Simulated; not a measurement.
# CsO6Ni, PBE with spin-orbit coupling: a self-consistent calculation at fixed positions

Program: an electronic-structure code (development build), plane waves with its own PAW datasets. The cell is a known structure type with other elements put in, at an estimated volume. It was generated, and needn't be a real material.

## Input

Lengths are in Å, energies in eV and positions fractional. Keys for the starting density, mixing and convergence are left out.

```yaml
crystal:
  lattice:
    - [3.567037, 2.059431, 2.467514]
    - [-3.567037, 2.059431, 2.467514]
    - [0.0, -4.118863, 2.467514]
  atoms:
    - { symbol: Cs, position: [0.0, 0.0, 0.0] }
    - { symbol: O, position: [0.208, 0.5809, 0.3068] }
    - { symbol: O, position: [0.3068, 0.208, 0.5809] }
    - { symbol: O, position: [0.5809, 0.3068, 0.208] }
    - { symbol: O, position: [0.792, 0.4191, 0.6932] }
    - { symbol: O, position: [0.6932, 0.792, 0.4191] }
    - { symbol: O, position: [0.4191, 0.6932, 0.792] }
    - { symbol: Ni, position: [0.5, 0.5, 0.5], spin: 2, spin_axis: [0.0, -0.85784, 0.51391] }
kpoints:
  mp_grid: { grid: [4, 4, 4], shift: [0.0, 0.0, 0.0] }
magnetization:
  noncollinear: true
  spin_orbit: true
scf:
  occupations: { method: fermi_dirac }
hamiltonian:
  pseudopotentials: { kind: paw_fr }
  xc: pbe
basis:
  ecutwfc: 420
```

## Result

- Free energy: -14901.1417 eV per cell, -1862.6427 eV per atom (its zero depends on the PAW datasets)
- Energy extrapolated to zero smearing: -14901.0375 eV per cell
- Valence electrons: 63
- k-points at the start of the run: 36
- Spin: spinor wavefunctions
- Total spin moment of the cell: about (0.0, -6.0, 3.6) μB

Electrons near each atom are the smooth valence density's integral over a sphere (radii in Å: Cs 1.40, O 0.95, Ni 1.38). The spheres may overlap, only waves up to 11 Å⁻¹ are summed, and the values aren't ionic charges. The spin moments are the program's own, under a smooth weight round each atom that overlaps its neighbours', so an atom can show some of a neighbour's spin and they needn't add up to the total.

| Atom | Electrons | Spin moment (x, y, z), μB |
|---|---|---|
| Cs 1 | 6.73 | 0.00, -0.07, 0.04 |
| O 2 | 5.42 | 0.01, -0.91, 0.53 |
| O 3 | 5.42 | 0.01, -0.90, 0.55 |
| O 4 | 5.42 | 0.00, -0.90, 0.54 |
| O 5 | 5.42 | 0.01, -0.91, 0.53 |
| O 6 | 5.42 | 0.01, -0.90, 0.55 |
| O 7 | 5.42 | 0.00, -0.90, 0.54 |
| Ni 8 | 21.50 | 0.00, -0.91, 0.55 |

Long-wave Fourier components of the smooth valence density, as its integral over the cell times exp(-iG·r), in electrons:

| h k l | d, Å | Re | Im |
|---|---|---|---|
| 0 0 1 | 4.743 | -20.1 | 0.00 |
| 0 1 0 | 4.743 | -20.1 | 0.00 |
| 1 0 0 | 4.743 | -20.1 | 0.00 |
| 0 1 -1 | 3.567 | 17.9 | 0.00 |
| 1 0 -1 | 3.567 | 17.9 | 0.00 |
| 1 -1 0 | 3.567 | 17.9 | 0.00 |
| 1 1 0 | 3.175 | 17.0 | 0.00 |
| 1 0 1 | 3.175 | 17.0 | 0.00 |
| 0 1 1 | 3.175 | 17.0 | 0.00 |
| 1 1 -1 | 2.851 | -14.5 | 0.00 |
| 1 -1 1 | 2.851 | -14.5 | 0.00 |
| 1 -1 -1 | 2.851 | -14.5 | 0.00 |
| 1 1 1 | 2.467 | 8.15 | 0.00 |
| 0 0 2 | 2.372 | 5.43 | 0.00 |

This state isn't known to be the ground state.
